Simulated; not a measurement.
# YbPb, PBE: a self-consistent calculation at fixed positions

Program: an electronic-structure code (development build), plane waves with its own PAW datasets. The cell is a known structure type with other elements put in, at an estimated volume. It was generated, and needn't be a real material.

## Input

Lengths are in Å, energies in eV and positions fractional. Keys for the starting density, mixing and convergence are left out.

```yaml
crystal:
  lattice:
    - [3.770293, 0.0, 0.0]
    - [0.0, 3.770293, 0.0]
    - [0.0, 0.0, 3.770293]
  atoms:
    - { symbol: Yb, position: [0.5, 0.5, 0.5] }
    - { symbol: Pb, position: [0.0, 0.0, 0.0] }
kpoints:
  mp_grid: { grid: [5, 5, 5], shift: [0.0, 0.0, 0.0] }
magnetization:
  spin_polarized: false
scf:
  occupations: { method: fermi_dirac }
  lower_state_search: "off"
hamiltonian:
  pseudopotentials: { kind: paw }
  xc: pbe
basis:
  ecutwfc: 420
```

## Result

- Free energy: -25702.3548 eV per cell, -12851.1774 eV per atom (its zero depends on the PAW datasets)
- Energy extrapolated to zero smearing: -25702.3283 eV per cell
- Valence electrons: 38
- k-points at the start of the run: 10
- Spin: not polarised

Electrons near each atom are the smooth valence density's integral over a sphere (radii in Å: Yb 1.40, Pb 1.40). The spheres may overlap, only waves up to 11 Å⁻¹ are summed, and the values aren't ionic charges.

| Atom | Electrons |
|---|---|
| Yb 1 | 22.07 |
| Pb 2 | 12.17 |

Long-wave Fourier components of the smooth valence density, as the integral over the cell of the density times exp(-iG·r), in electrons:

| h k l | d, Å | Re | Im |
|---|---|---|---|
| 0 0 1 | 3.770 | -9.22 | 0.00 |
| 0 1 0 | 3.770 | -9.22 | 0.00 |
| 1 0 0 | 3.770 | -9.22 | 0.00 |
| 0 1 1 | 2.666 | 21.8 | 0.00 |
| 0 1 -1 | 2.666 | 21.8 | 0.00 |
| 1 0 1 | 2.666 | 21.8 | 0.00 |
| 1 0 -1 | 2.666 | 21.8 | 0.00 |
| 1 1 0 | 2.666 | 21.8 | 0.00 |
| 1 -1 0 | 2.666 | 21.8 | 0.00 |
| 1 1 1 | 2.177 | -8.20 | 0.00 |
| 1 1 -1 | 2.177 | -8.20 | 0.00 |
| 1 -1 1 | 2.177 | -8.20 | 0.00 |
| 1 -1 -1 | 2.177 | -8.20 | 0.00 |
| 0 0 2 | 1.885 | 14.9 | 0.00 |

This state isn't known to be the ground state.
